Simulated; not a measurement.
# PbMg2, a composed functional: a self-consistent calculation at fixed positions

Program: an electronic-structure code (development build), plane waves with its own PAW datasets. The cell is strained, with displaced atoms. It was generated, and needn't be a real material.

## Input

Lengths are in Å, energies in eV and positions fractional. Keys for the starting density, mixing and convergence are left out.

```yaml
crystal:
  lattice:
    - [-0.004388, 3.430949, 3.462959]
    - [3.495386, -0.028526, 3.487098]
    - [3.438423, 3.398125, 0.028437]
  atoms:
    - { symbol: Pb, position: [0.97428, 0.049784, 0.991002] }
    - { symbol: Mg, position: [0.331347, 0.225744, 0.192921] }
    - { symbol: Mg, position: [0.790327, 0.718167, 0.724419] }
kpoints:
  mp_grid: { grid: [3, 3, 3], shift: [0, 0, 0] }
magnetization:
  spin_polarized: false
scf:
  occupations: { method: fermi_dirac }
hamiltonian:
  pseudopotentials: { kind: paw }
  xc: { exchange: pbesol, correlation: pbesol, exx: { coeff: 0.244 } }
basis:
  ecutwfc: 420
```

## Result

The hybrid ran on the mesh above. Its free energy and density were then corrected to a 5×5×5 mesh, by adding the change that a PBEsol run showed between the two meshes.

- Free energy: -15628.1113 eV per cell, -5209.3704 eV per atom (its zero depends on the PAW datasets)
- Valence electrons: 34
- k-points at the start of the run: 14
- Spin: not polarised

Electrons near each atom are the smooth valence density's integral over a sphere (radii in Å: Pb 1.40, Mg 1.40). The spheres may overlap, only waves up to 11 Å⁻¹ are summed, and the values aren't ionic charges.

| Atom | Electrons |
|---|---|
| Pb 1 | 12.33 |
| Mg 2 | 8.87 |
| Mg 3 | 8.83 |

Long-wave Fourier components of the smooth valence density, as the integral over the cell of the density times exp(-iG·r), in electrons:

| h k l | d, Å | Re | Im |
|---|---|---|---|
| 0 1 0 | 4.029 | 8.93 | -3.10 |
| 1 0 0 | 3.992 | 7.70 | 2.37 |
| 1 1 1 | 3.985 | 10.5 | -0.88 |
| 0 0 1 | 3.942 | 11.1 | 0.93 |
| 0 1 1 | 3.468 | -5.10 | -8.54 |
| 1 1 0 | 3.461 | -5.86 | 1.72 |
| 1 0 1 | 3.428 | -6.37 | 3.69 |
| 1 2 1 | 2.469 | 17.9 | 0.64 |
| 1 -1 0 | 2.460 | 16.0 | -4.18 |
| 2 1 1 | 2.437 | 17.6 | -3.68 |
| 0 1 -1 | 2.434 | 18.0 | -3.11 |
| 1 0 -1 | 2.431 | 15.6 | -6.88 |
| 1 1 2 | 2.417 | 17.8 | 3.73 |
| 0 2 1 | 2.108 | 3.28 | -2.85 |

This state isn't known to be the ground state.
